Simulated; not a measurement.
# GeSrP2O8, PBE: a self-consistent calculation at fixed positions

Program: an electronic-structure code (development build), plane waves with its own PAW datasets. The cell matches entry 1563127 of the Crystallography Open Database, at 0.980 times its volume per atom.

## Input

Lengths are in Å, energies in eV and positions fractional. Keys for the starting density, mixing and convergence are left out.

```yaml
crystal:
  lattice:
    - [3.907775, 2.518813, 0.0]
    - [3.907775, -2.518813, 0.0]
    - [0.517796, 0.0, -7.287794]
  atoms:
    - { symbol: Ge, position: [0.0, 0.0, 0.0] }
    - { symbol: Sr, position: [0.0, 0.0, 0.5] }
    - { symbol: P, position: [0.3665, 0.3665, 0.794] }
    - { symbol: P, position: [0.6335, 0.6335, 0.206] }
    - { symbol: O, position: [0.232, 0.232, 0.9533] }
    - { symbol: O, position: [0.768, 0.768, 0.0467] }
    - { symbol: O, position: [0.3095, 0.3095, 0.6023] }
    - { symbol: O, position: [0.6905, 0.6905, 0.3977] }
    - { symbol: O, position: [0.7283, 0.2341, 0.8132] }
    - { symbol: O, position: [0.7659, 0.2717, 0.1868] }
    - { symbol: O, position: [0.2717, 0.7659, 0.1868] }
    - { symbol: O, position: [0.2341, 0.7283, 0.8132] }
kpoints:
  mp_grid: { grid: [4, 4, 3], shift: [0.5, 0.5, 0.0] }
magnetization:
  spin_polarized: false
scf:
  occupations: { method: fermi_dirac }
  lower_state_search: "off"
hamiltonian:
  pseudopotentials: { kind: paw }
  xc: pbe
basis:
  ecutwfc: 420
```

## Result

- Free energy: -13897.7275 eV per cell, -1158.1440 eV per atom (its zero depends on the PAW datasets)
- Energy extrapolated to zero smearing: -13897.7275 eV per cell
- Valence electrons: 82
- k-points at the start of the run: 16
- Spin: not polarised

Electrons near each atom are the smooth valence density's integral over a sphere (radii in Å: Ge 1.40, Sr 1.40, P 1.39, O 0.95). The spheres may overlap, only waves up to 11 Å⁻¹ are summed, and the values aren't ionic charges.

| Atom | Electrons |
|---|---|
| Ge 1 | 14.72 |
| Sr 2 | 7.99 |
| P 3 | 10.08 |
| P 4 | 10.08 |
| O 5 | 6.01 |
| O 6 | 6.01 |
| O 7 | 5.91 |
| O 8 | 5.91 |
| O 9 | 5.97 |
| O 10 | 5.97 |
| O 11 | 5.97 |
| O 12 | 5.97 |

Long-wave Fourier components of the smooth valence density, as the integral over the cell of the density times exp(-iG·r), in electrons:

| h k l | d, Å | Re | Im |
|---|---|---|---|
| 0 0 1 | 7.288 | 17.2 | 0.00 |
| 0 1 0 | 4.231 | 10.8 | 0.00 |
| 1 0 0 | 4.231 | 10.8 | 0.00 |
| 1 1 0 | 3.898 | 18.4 | 0.00 |
| 0 1 1 | 3.722 | 19.6 | 0.00 |
| 1 0 1 | 3.722 | 19.6 | 0.00 |
| 0 0 2 | 3.644 | 9.47 | 0.00 |
| 0 1 -1 | 3.599 | -3.74 | 0.00 |
| 1 0 -1 | 3.599 | -3.74 | 0.00 |
| 1 1 1 | 3.543 | -2.99 | 0.00 |
| 1 1 -1 | 3.340 | 19.4 | 0.00 |
| 0 1 2 | 2.815 | 13.0 | 0.00 |
| 1 0 2 | 2.815 | 13.0 | 0.00 |
| 1 1 2 | 2.761 | -4.41 | 0.00 |

This state isn't known to be the ground state.
